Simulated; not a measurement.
# Ge2Rh2Sm2, PBE +U: a self-consistent calculation at fixed positions

Program: an electronic-structure code (development build), plane waves with its own PAW datasets. The cell is a known structure type with other elements put in, then strained and with its atoms displaced. It was generated, and needn't be a real material.

## Input

Lengths are in Å, energies in eV and positions fractional. Keys for the starting density, mixing and convergence are left out.

```yaml
crystal:
  lattice:
    - [4.355359, -0.038435, 0.004462]
    - [-0.038435, 4.237162, 0.010732]
    - [0.007132, 0.017153, 6.875961]
  atoms:
    - { symbol: Ge, position: [0.24827, 0.253282, 0.174343] }
    - { symbol: Ge, position: [0.73872, 0.746139, 0.829506] }
    - { symbol: Rh, position: [0.755178, 0.24941, 0.99495], spin: 1.0 }
    - { symbol: Rh, position: [0.252144, 0.749637, 0.994636], spin: 1.0 }
    - { symbol: Sm, position: [0.24087, 0.230896, 0.687345], spin: 5.0 }
    - { symbol: Sm, position: [0.77264, 0.748447, 0.308038], spin: 5.0 }
kpoints:
  mp_grid: { grid: [4, 4, 3], shift: [0.0, 0.5, 0.5] }
magnetization:
  spin_polarized: true
scf:
  occupations: { method: fermi_dirac }
hamiltonian:
  pseudopotentials: { kind: paw }
  xc: pbe
  hubbard:
    projectors: all-electron-ortho-atomic
    sites: [{ species: Sm, l: f, u_eff: 4.23 }]
basis:
  ecutwfc: 420
```

## Result

- Free energy: -37887.6244 eV per cell, -6314.6041 eV per atom (its zero depends on the PAW datasets)
- Energy extrapolated to zero smearing: -37887.5393 eV per cell
- Valence electrons: 94
- k-points at the start of the run: 24
- Spin: collinear
- Total spin moment of the cell: about 12.8 μB

Electrons near each atom are the smooth valence density's integral over a sphere (radii in Å: Ge 1.40, Rh 1.40, Sm 1.40). The spheres may overlap, only waves up to 11 Å⁻¹ are summed, and the values aren't ionic charges. The spin moments are the program's own, from other spheres that don't overlap.

| Atom | Electrons | Spin moment, μB |
|---|---|---|
| Ge 1 | 13.31 | 0.00 |
| Ge 2 | 13.41 | 0.00 |
| Rh 3 | 16.56 | 0.06 |
| Rh 4 | 16.57 | 0.06 |
| Sm 5 | 13.91 | 5.83 |
| Sm 6 | 13.91 | 5.85 |

Long-wave Fourier components of the smooth valence density, as its integral over the cell times exp(-iG·r), in electrons:

| h k l | d, Å | Re | Im |
|---|---|---|---|
| 0 0 1 | 6.876 | 32.7 | 0.71 |
| 1 0 0 | 4.355 | 1.89 | -0.14 |
| 0 1 0 | 4.237 | 0.77 | 0.07 |
| 1 0 1 | 3.683 | -0.50 | -1.07 |
| 1 0 -1 | 3.675 | -1.14 | 2.13 |
| 0 1 1 | 3.615 | -0.44 | 1.69 |
| 0 1 -1 | 3.599 | -0.82 | -0.73 |
| 0 0 2 | 3.438 | -2.68 | 1.42 |
| 1 -1 0 | 3.064 | 15.7 | -0.58 |
| 1 1 0 | 3.010 | -15.3 | -1.66 |
| 1 -1 -1 | 2.801 | -16.8 | 2.30 |
| 1 -1 1 | 2.797 | -18.4 | 0.73 |
| 1 1 1 | 2.762 | 20.5 | 0.31 |
| 1 1 -1 | 2.752 | 14.1 | -1.55 |

This state isn't known to be the ground state. An open f shell has many self-consistent states, and a run often ends in a higher one.
